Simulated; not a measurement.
# C4Mo8, a composed functional: a self-consistent calculation at fixed positions

Program: an electronic-structure code (development build), plane waves with its own PAW datasets. The cell matches entry 1539795 of the Crystallography Open Database, at 1.033 times its volume per atom.

## Input

Lengths are in Å, energies in eV and positions fractional. Keys for the starting density, mixing and convergence are left out.

```yaml
crystal:
  lattice:
    - [4.786065, 0.0, 0.0]
    - [0.0, 6.089978, 0.0]
    - [0.0, 0.0, 5.266188]
  atoms:
    - { symbol: C, position: [0.0, 0.375, 0.25] }
    - { symbol: C, position: [0.5, 0.125, 0.75] }
    - { symbol: C, position: [0.0, 0.625, 0.75] }
    - { symbol: C, position: [0.5, 0.875, 0.25] }
    - { symbol: Mo, position: [0.245, 0.125, 0.083] }
    - { symbol: Mo, position: [0.255, 0.375, 0.583] }
    - { symbol: Mo, position: [0.745, 0.375, 0.917] }
    - { symbol: Mo, position: [0.755, 0.125, 0.417] }
    - { symbol: Mo, position: [0.755, 0.875, 0.917] }
    - { symbol: Mo, position: [0.745, 0.625, 0.417] }
    - { symbol: Mo, position: [0.255, 0.625, 0.083] }
    - { symbol: Mo, position: [0.245, 0.875, 0.583] }
kpoints:
  mp_grid: { grid: [4, 3, 4], shift: [0.5, 0.0, 0.0] }
magnetization:
  spin_polarized: false
scf:
  occupations: { method: fermi_dirac }
  lower_state_search: "off"
hamiltonian:
  pseudopotentials: { kind: paw }
  xc: { exchange: r2scan, correlation: pbesol }
basis:
  ecutwfc: 500
```

## Result

- Free energy: -40810.0702 eV per cell, -3400.8392 eV per atom (its zero depends on the PAW datasets)
- Energy extrapolated to zero smearing: -40809.9544 eV per cell
- Valence electrons: 128
- k-points at the start of the run: 12
- Spin: not polarised

Electrons near each atom are the smooth valence density's integral over a sphere (radii in Å: C 1.06, Mo 1.40). The spheres may overlap, only waves up to 11 Å⁻¹ are summed, and the values aren't ionic charges.

| Atom | Electrons |
|---|---|
| C 1 | 4.22 |
| C 2 | 4.22 |
| C 3 | 4.22 |
| C 4 | 4.22 |
| Mo 5 | 12.89 |
| Mo 6 | 12.89 |
| Mo 7 | 12.89 |
| Mo 8 | 12.89 |
| Mo 9 | 12.89 |
| Mo 10 | 12.89 |
| Mo 11 | 12.89 |
| Mo 12 | 12.89 |

Long-wave Fourier components of the smooth valence density, as its integral over the cell times exp(-iG·r), in electrons:

| h k l | d, Å | Re | Im |
|---|---|---|---|
| 1 1 0 | 3.763 | -6.24 | 0.00 |
| 1 -1 0 | 3.763 | -6.24 | 0.00 |
| 1 1 1 | 3.062 | -7.42 | 0.00 |
| 1 1 -1 | 3.062 | 7.42 | 0.00 |
| 1 -1 1 | 3.062 | 7.42 | 0.00 |
| 1 -1 -1 | 3.062 | -7.42 | 0.00 |
| 0 2 0 | 3.045 | 0.03 | 0.00 |
| 0 2 1 | 2.636 | -18.1 | 0.00 |
| 0 2 -1 | 2.636 | 18.1 | 0.00 |
| 0 0 2 | 2.633 | 18.4 | 0.00 |
| 2 0 0 | 2.393 | -38.9 | 0.00 |
| 1 2 1 | 2.309 | -38.0 | 0.00 |
| 1 2 -1 | 2.309 | -38.0 | 0.00 |
| 1 -2 1 | 2.309 | 38.0 | 0.00 |

This state isn't known to be the ground state.
